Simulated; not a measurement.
# Ga2NdMn3Lu3, r2SCAN: a self-consistent calculation at fixed positions

Program: an electronic-structure code (development build), plane waves with its own PAW datasets. The cell is a known structure type with other elements put in, then strained and with its atoms displaced. It was generated, and needn't be a real material.

## Input

Lengths are in Å, energies in eV and positions fractional. Keys for the starting density, mixing and convergence are left out.

```yaml
crystal:
  lattice:
    - [6.928095, -0.03021, 0.029067]
    - [-3.49021, 6.192839, -0.037551]
    - [0.017745, -0.016226, 4.299447]
  atoms:
    - { symbol: Ga, position: [0.316085, 0.656446, 0.998677] }
    - { symbol: Ga, position: [0.65723, 0.340504, 0.016591] }
    - { symbol: Nd, position: [0.001783, 0.003008, 0.526157] }
    - { symbol: Mn, position: [0.262464, 0.002862, 0.993808] }
    - { symbol: Mn, position: [0.725778, 0.732226, 0.991896] }
    - { symbol: Mn, position: [0.98415, 0.274558, 0.985589] }
    - { symbol: Lu, position: [0.56406, 0.015784, 0.495128] }
    - { symbol: Lu, position: [0.436534, 0.432187, 0.463143] }
    - { symbol: Lu, position: [0.012882, 0.564679, 0.49773] }
kpoints:
  mp_grid: { grid: [3, 3, 4], shift: [0.5, 0.0, 0.5] }
magnetization:
  spin_polarized: false
scf:
  occupations: { method: fermi_dirac }
  lower_state_search: standard
hamiltonian:
  pseudopotentials: { kind: paw }
  xc: r2scan
basis:
  ecutwfc: 500
```

## Result

- Free energy: -70863.2142 eV per cell, -7873.6905 eV per atom (its zero depends on the PAW datasets)
- Energy extrapolated to zero smearing: -70862.8929 eV per cell
- Valence electrons: 160
- k-points at the start of the run: 18
- Spin: not polarised

Electrons near each atom are the smooth valence density's integral over a sphere (radii in Å: Ga 1.40, Nd 1.40, Mn 1.40, Lu 1.40). The spheres may overlap, only waves up to 11 Å⁻¹ are summed, and the values aren't ionic charges.

| Atom | Electrons |
|---|---|
| Ga 1 | 12.28 |
| Ga 2 | 12.34 |
| Nd 3 | 11.80 |
| Mn 4 | 14.37 |
| Mn 5 | 14.33 |
| Mn 6 | 14.39 |
| Lu 7 | 22.86 |
| Lu 8 | 22.90 |
| Lu 9 | 22.88 |

Long-wave Fourier components of the smooth valence density, as its integral over the cell times exp(-iG·r), in electrons:

| h k l | d, Å | Re | Im |
|---|---|---|---|
| 0 1 0 | 6.177 | -10.2 | -3.15 |
| 1 -1 0 | 6.065 | -10.6 | -1.69 |
| 1 0 0 | 6.021 | -8.34 | -1.57 |
| 0 0 1 | 4.299 | -10.9 | -2.83 |
| 1 -2 0 | 3.553 | -5.41 | -1.50 |
| 0 1 -1 | 3.541 | 7.14 | -3.68 |
| 1 1 0 | 3.527 | -5.46 | 7.24 |
| 1 -1 1 | 3.526 | 6.45 | -1.29 |
| 0 1 1 | 3.517 | 2.77 | 7.58 |
| 1 0 1 | 3.505 | 6.11 | 8.49 |
| 1 0 -1 | 3.493 | 7.58 | -5.42 |
| 1 -1 -1 | 3.490 | 9.75 | 1.81 |
| 2 -1 0 | 3.464 | -11.4 | 3.22 |
| 0 2 0 | 3.089 | 30.1 | -2.90 |

This state isn't known to be the ground state.
